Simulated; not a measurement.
# K2SnCl6, a composed functional: a self-consistent calculation at fixed positions

Program: an electronic-structure code (development build), plane waves with its own PAW datasets. The cell is strained, with displaced atoms. It was generated, and needn't be a real material.

## Input

Lengths are in Å, energies in eV and positions fractional. Keys for the starting density, mixing and convergence are left out.

```yaml
crystal:
  lattice:
    - [-0.033389, 4.956714, 4.988637]
    - [5.005761, -0.036171, 4.991419]
    - [5.003358, 4.957094, -0.033769]
  atoms:
    - { symbol: K, position: [0.254371, 0.23331, 0.257483] }
    - { symbol: K, position: [0.695434, 0.764482, 0.765644] }
    - { symbol: Sn, position: [0.005207, 0.023797, 0.968788] }
    - { symbol: Cl, position: [0.726768, 0.261258, 0.242294] }
    - { symbol: Cl, position: [0.261972, 0.782015, 0.219233] }
    - { symbol: Cl, position: [0.256975, 0.735308, 0.764422] }
    - { symbol: Cl, position: [0.762227, 0.235253, 0.762707] }
    - { symbol: Cl, position: [0.226346, 0.247337, 0.756333] }
    - { symbol: Cl, position: [0.714749, 0.757874, 0.270446] }
kpoints:
  mp_grid: { grid: [2, 2, 2], shift: [0, 0, 0] }
magnetization:
  spin_polarized: false
scf:
  occupations: { method: fermi_dirac }
hamiltonian:
  pseudopotentials: { kind: paw }
  xc:
    exchange: pbe
    correlation: pbe
    exx: { coeff: 0.271, omega: 0.12 }
basis:
  ecutwfc: 420
```

## Result

The hybrid ran on the mesh above. Its free energy and density were then corrected to a 3×3×3 mesh, by adding the change that a PBE run showed between the two meshes.

- Free energy: -15600.2549 eV per cell, -1733.3617 eV per atom (its zero depends on the PAW datasets)
- Valence electrons: 74
- k-points at the start of the run: 8
- Spin: not polarised

Electrons near each atom are the smooth valence density's integral over a sphere (radii in Å: K 1.40, Sn 1.40, Cl 1.28). The spheres may overlap, only waves up to 11 Å⁻¹ are summed, and the values aren't ionic charges.

| Atom | Electrons |
|---|---|
| K 1 | 7.78 |
| K 2 | 7.79 |
| Sn 3 | 12.34 |
| Cl 4 | 6.22 |
| Cl 5 | 6.22 |
| Cl 6 | 6.23 |
| Cl 7 | 6.32 |
| Cl 8 | 6.34 |
| Cl 9 | 6.19 |

Long-wave Fourier components of the smooth valence density, as its integral over the cell times exp(-iG·r), in electrons:

| h k l | d, Å | Re | Im |
|---|---|---|---|
| 0 1 0 | 5.791 | 14.0 | -1.65 |
| 0 0 1 | 5.787 | 13.6 | 2.10 |
| 1 0 0 | 5.786 | 7.30 | -0.84 |
| 1 1 1 | 5.735 | 13.7 | 0.34 |
| 0 1 1 | 5.021 | 8.10 | 0.45 |
| 1 1 0 | 5.007 | 8.05 | -6.89 |
| 1 0 1 | 4.975 | 8.13 | 2.26 |
| 1 0 -1 | 3.556 | 11.2 | -3.61 |
| 1 -1 0 | 3.547 | 11.2 | 4.28 |
| 0 1 -1 | 3.542 | 11.6 | -1.59 |
| 1 2 1 | 3.534 | 11.5 | -2.22 |
| 1 1 2 | 3.521 | 11.8 | 2.10 |
| 2 1 1 | 3.516 | 11.3 | 2.33 |
| 1 -1 -1 | 3.034 | 11.2 | -0.15 |

This state isn't known to be the ground state.
